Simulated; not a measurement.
# OH2, PBE: a self-consistent calculation at fixed positions

Program: an electronic-structure code (development build), plane waves with its own PAW datasets. The system is an isolated atom, molecule or cluster in a periodic box.

## Input

Lengths are in Å, energies in eV and positions fractional. Keys for the starting density, mixing and convergence are left out.

```yaml
crystal:
  lattice:
    - [11.025521, 0.0, 0.0]
    - [0.0, 10.158712, 0.0]
    - [0.0, 0.0, 9.735212]
  atoms:
    - { symbol: O, position: [0.491373603, 0.465863089, 0.506989668] }
    - { symbol: H, position: [0.429237677, 0.534136911, 0.513870982] }
    - { symbol: H, position: [0.570762323, 0.526056893, 0.486129018] }
kpoints:
  mp_grid: { grid: [1, 1, 1], shift: [0.0, 0.0, 0.0] }
magnetization:
  spin_polarized: false
scf:
  occupations: { method: cold, width: 0.0124 }
  lower_state_search: "off"
hamiltonian:
  pseudopotentials: { kind: paw }
  xc: pbe
basis:
  ecutwfc: 420
```

## Result

- Free energy: -598.9639 eV per cell, -199.6546 eV per atom (its zero depends on the PAW datasets)
- Energy extrapolated to zero smearing: -598.9639 eV per cell
- Valence electrons: 8
- k-points at the start of the run: 1
- Spin: not polarised

Electrons near each atom are the smooth valence density's integral over a sphere (radii in Å: O 0.95, H 0.66). The spheres may overlap, only waves up to 11 Å⁻¹ are summed, and the values aren't ionic charges.

| Atom | Electrons |
|---|---|
| O 1 | 5.83 |
| H 2 | 1.03 |
| H 3 | 0.80 |

Long-wave Fourier components of the smooth valence density, as its integral over the cell times exp(-iG·r), in electrons:

| h k l | d, Å | Re | Im |
|---|---|---|---|
| 1 0 0 | 11.025 | -7.65 | -0.34 |
| 0 1 0 | 10.159 | -7.55 | -1.10 |
| 0 0 1 | 9.735 | -7.66 | 0.28 |
| 1 1 0 | 7.471 | 7.16 | 1.41 |
| 1 -1 0 | 7.471 | 7.28 | -0.77 |
| 1 0 1 | 7.298 | 7.37 | 0.06 |
| 1 0 -1 | 7.298 | 7.28 | 0.60 |
| 0 1 1 | 7.029 | 7.28 | 0.79 |
| 0 1 -1 | 7.029 | 7.18 | 1.32 |
| 1 1 1 | 5.927 | -6.96 | -1.09 |
| 1 1 -1 | 5.927 | -6.77 | -1.61 |
| 1 -1 1 | 5.927 | -6.97 | 0.98 |
| 1 -1 -1 | 5.927 | -6.99 | 0.49 |
| 2 0 0 | 5.513 | 6.69 | 0.63 |

This state isn't known to be the ground state.
